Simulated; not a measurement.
# PuPd3, r2SCAN +U: a self-consistent calculation at fixed positions

Program: an electronic-structure code (development build), plane waves with its own PAW datasets. The cell matches entry 1523567 of the Crystallography Open Database, at 1.049 times its volume per atom.

## Input

Lengths are in Å, energies in eV and positions fractional. Keys for the starting density, mixing and convergence are left out.

```yaml
crystal:
  lattice:
    - [4.16036839, 0.0, 0.0]
    - [0.0, 4.16036839, 0.0]
    - [0.0, 0.0, 4.16036839]
  atoms:
    - { symbol: Pu, position: [0.0, 0.0, 0.0], spin: 5.0 }
    - { symbol: Pd, position: [0.0, 0.5, 0.5], spin: 1.0 }
    - { symbol: Pd, position: [0.5, 0.0, 0.5], spin: 1.0 }
    - { symbol: Pd, position: [0.5, 0.5, 0.0], spin: 1.0 }
kpoints:
  mp_grid: { grid: [4, 4, 4], shift: [0.5, 0.5, 0.5] }
magnetization:
  spin_polarized: true
scf:
  occupations: { method: fermi_dirac }
hamiltonian:
  pseudopotentials: { kind: paw }
  xc: r2scan
  hubbard:
    projectors: all-electron-ortho-atomic
    sites:
      - { species: Pd, l: d, u_eff: 3.66 }
      - { species: Pu, l: f, u_eff: 6.48 }
basis:
  ecutwfc: 500
```

## Result

- Free energy: -36035.0654 eV per cell, -9008.7663 eV per atom (its zero depends on the PAW datasets)
- Energy extrapolated to zero smearing: -36035.0357 eV per cell
- Valence electrons: 70
- k-points at the start of the run: 32 (the crystal's symmetry wasn't imposed)
- Spin: collinear
- Total spin moment of the cell: about 5.5 μB

Electrons near each atom are the smooth valence density's integral over a sphere (radii in Å: Pu 1.40, Pd 1.40). The spheres may overlap, only waves up to 11 Å⁻¹ are summed, and the values aren't ionic charges. The spin moments are the program's own, from other spheres that don't overlap.

| Atom | Electrons | Spin moment, μB |
|---|---|---|
| Pu 1 | 13.25 | 4.88 |
| Pd 2 | 17.44 | 0.03 |
| Pd 3 | 17.44 | 0.03 |
| Pd 4 | 17.44 | 0.03 |

Long-wave Fourier components of the smooth valence density, as the integral over the cell of the density times exp(-iG·r), in electrons:

| h k l | d, Å | Re | Im |
|---|---|---|---|
| 0 0 1 | 4.160 | -4.04 | 0.00 |
| 0 1 0 | 4.160 | -4.04 | 0.00 |
| 1 0 0 | 4.160 | -4.04 | 0.00 |
| 0 1 1 | 2.942 | -4.31 | 0.00 |
| 0 1 -1 | 2.942 | -4.30 | 0.00 |
| 1 0 1 | 2.942 | -4.31 | 0.00 |
| 1 0 -1 | 2.942 | -4.30 | 0.00 |
| 1 1 0 | 2.942 | -4.31 | 0.00 |
| 1 -1 0 | 2.942 | -4.30 | 0.00 |
| 1 1 1 | 2.402 | 33.7 | 0.00 |
| 1 1 -1 | 2.402 | 33.7 | 0.00 |
| 1 -1 1 | 2.402 | 33.7 | 0.00 |
| 1 -1 -1 | 2.402 | 33.7 | 0.00 |
| 0 0 2 | 2.080 | 27.6 | 0.00 |

This state isn't known to be the ground state. An open f shell has many self-consistent states, and a run often ends in a higher one.
